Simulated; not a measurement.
# Mn4Ge2O7Al, a composed functional: a self-consistent calculation at fixed positions

Program: an electronic-structure code (development build), plane waves with its own PAW datasets. The cell is a crystal's, with a point defect. It was generated, and needn't be a real material.

## Input

Lengths are in Å, energies in eV and positions fractional. Keys for the starting density, mixing and convergence are left out.

```yaml
crystal:
  lattice:
    - [5.389455, -0.006556, 0.004931]
    - [-0.011554, 9.474531, -0.010466]
    - [0.002768, -0.003334, 3.015253]
  atoms:
    - { symbol: Mn, position: [0.063701, 0.324216, 0.51053] }
    - { symbol: Mn, position: [0.944018, 0.678947, 0.507806] }
    - { symbol: Mn, position: [0.563611, 0.174545, 0.492407] }
    - { symbol: Mn, position: [0.432049, 0.81851, 0.494466] }
    - { symbol: Ge, position: [0.009911, 0.006612, 0.995342] }
    - { symbol: Ge, position: [0.503515, 0.503023, 0.006774] }
    - { symbol: O, position: [0.233255, 0.04724, 0.472359] }
    - { symbol: Al, position: [0.772454, 0.949717, 0.504563] }
    - { symbol: O, position: [0.732691, 0.457573, 0.501234] }
    - { symbol: O, position: [0.266017, 0.543556, 0.503578] }
    - { symbol: O, position: [0.379116, 0.314463, 0.990057] }
    - { symbol: O, position: [0.621897, 0.685155, 0.01178] }
    - { symbol: O, position: [0.870755, 0.186266, 0.000524] }
    - { symbol: O, position: [0.134168, 0.815998, 0.008223] }
kpoints:
  mp_grid: { grid: [4, 2, 6], shift: [0.0, 0.5, 0.5] }
magnetization:
  spin_polarized: false
scf:
  occupations: { method: fermi_dirac }
  lower_state_search: "off"
hamiltonian:
  pseudopotentials: { kind: paw }
  xc: { exchange: rpbe, correlation: pbe }
basis:
  ecutwfc: 420
```

## Result

- Free energy: -28725.1462 eV per cell, -2051.7962 eV per atom (its zero depends on the PAW datasets)
- Energy extrapolated to zero smearing: -28724.7722 eV per cell
- Valence electrons: 133
- k-points at the start of the run: 24
- Spin: not polarised

Electrons near each atom are the smooth valence density's integral over a sphere (radii in Å: Mn 1.40, Ge 1.40, O 0.95, Al 1.40). The spheres may overlap, only waves up to 11 Å⁻¹ are summed, and the values aren't ionic charges.

| Atom | Electrons |
|---|---|
| Mn 1 | 14.12 |
| Mn 2 | 14.19 |
| Mn 3 | 14.32 |
| Mn 4 | 14.41 |
| Ge 5 | 14.42 |
| Ge 6 | 13.98 |
| O 7 | 5.67 |
| Al 8 | 3.31 |
| O 9 | 5.66 |
| O 10 | 5.66 |
| O 11 | 5.63 |
| O 12 | 5.66 |
| O 13 | 5.65 |
| O 14 | 5.64 |

Long-wave Fourier components of the smooth valence density, as its integral over the cell times exp(-iG·r), in electrons:

| h k l | d, Å | Re | Im |
|---|---|---|---|
| 0 1 0 | 9.475 | -3.25 | -0.78 |
| 1 0 0 | 5.389 | -0.47 | -4.98 |
| 0 2 0 | 4.737 | -7.55 | -3.69 |
| 1 -1 0 | 4.689 | 8.34 | -3.43 |
| 1 1 0 | 4.680 | 12.3 | -4.78 |
| 1 -2 0 | 3.562 | -15.5 | -2.85 |
| 1 2 0 | 3.554 | 15.4 | -2.80 |
| 0 3 0 | 3.158 | -2.85 | -5.36 |
| 0 0 1 | 3.015 | -18.6 | -0.70 |
| 0 1 -1 | 2.875 | 3.33 | 1.61 |
| 0 1 1 | 2.871 | 4.43 | -0.62 |
| 1 -3 0 | 2.728 | 41.1 | -2.10 |
| 1 3 0 | 2.722 | 45.3 | -4.60 |
| 2 0 0 | 2.695 | 32.6 | -2.63 |

This state isn't known to be the ground state.
